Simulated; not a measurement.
# CoFe, PBE: a self-consistent calculation at fixed positions

Program: an electronic-structure code (development build), plane waves with its own PAW datasets. The cell is a known structure type with other elements put in, at an estimated volume. It was generated, and needn't be a real material.

## Input

Lengths are in Å, energies in eV and positions fractional. Keys for the starting density, mixing and convergence are left out.

```yaml
crystal:
  lattice:
    - [2.77576956, 0.0, 0.0]
    - [0.0, 2.77576956, 0.0]
    - [0.0, 0.0, 2.77576956]
  atoms:
    - { symbol: Co, position: [0.0, 0.0, 0.0], spin: 1.79, spin_axis: [0.0, 0.0, 1.0] }
    - { symbol: Fe, position: [0.5, 0.5, 0.5], spin: 2.39, spin_axis: [0.86603, 0.0, 0.5] }
kpoints:
  mp_grid: { grid: [6, 6, 6], shift: [0.0, 0.0, 0.0] }
magnetization:
  noncollinear: true
  spin_orbit: false
scf:
  occupations: { method: methfessel_paxton, width: 0.2548 }
hamiltonian:
  pseudopotentials: { kind: paw }
  xc: pbe
basis:
  ecutwfc: 420
```

## Result

The moments were held by a constraint that the input above leaves out: spin_locking {"lock_directions": true}.

- Free energy: -9606.2946 eV per cell, -4803.1473 eV per atom (its zero depends on the PAW datasets)
- Energy extrapolated to zero smearing: -9606.2936 eV per cell
- Valence electrons: 33
- k-points at the start of the run: 20
- Spin: spinor wavefunctions
- Total spin moment of the cell: about (2.2, 0.0, 2.8) μB

Electrons near each atom are the smooth valence density's integral over a sphere (radii in Å: Co 1.39, Fe 1.40). The spheres may overlap, only waves up to 11 Å⁻¹ are summed, and the values aren't ionic charges. The spin moments are the program's own, under a smooth weight round each atom that overlaps its neighbours', so an atom can show some of a neighbour's spin and they needn't add up to the total.

| Atom | Electrons | Spin moment (x, y, z), μB |
|---|---|---|
| Co 1 | 17.10 | 0.09, 0.00, 1.57 |
| Fe 2 | 16.06 | 2.15, 0.00, 1.28 |

Long-wave Fourier components of the smooth valence density, as its integral over the cell times exp(-iG·r), in electrons:

| h k l | d, Å | Re | Im |
|---|---|---|---|
| 0 0 1 | 2.776 | 1.17 | 0.00 |
| 0 1 0 | 2.776 | 1.17 | 0.00 |
| 1 0 0 | 2.776 | 1.17 | 0.00 |
| 0 1 1 | 1.963 | 17.6 | 0.00 |
| 0 1 -1 | 1.963 | 17.6 | 0.00 |
| 1 0 1 | 1.963 | 17.6 | 0.00 |
| 1 0 -1 | 1.963 | 17.6 | 0.00 |
| 1 1 0 | 1.963 | 17.6 | 0.00 |
| 1 -1 0 | 1.963 | 17.6 | 0.00 |
| 1 1 1 | 1.603 | 1.15 | 0.00 |
| 1 1 -1 | 1.603 | 1.15 | 0.00 |
| 1 -1 1 | 1.603 | 1.15 | 0.00 |
| 1 -1 -1 | 1.603 | 1.15 | 0.00 |
| 0 0 2 | 1.388 | 11.6 | 0.00 |
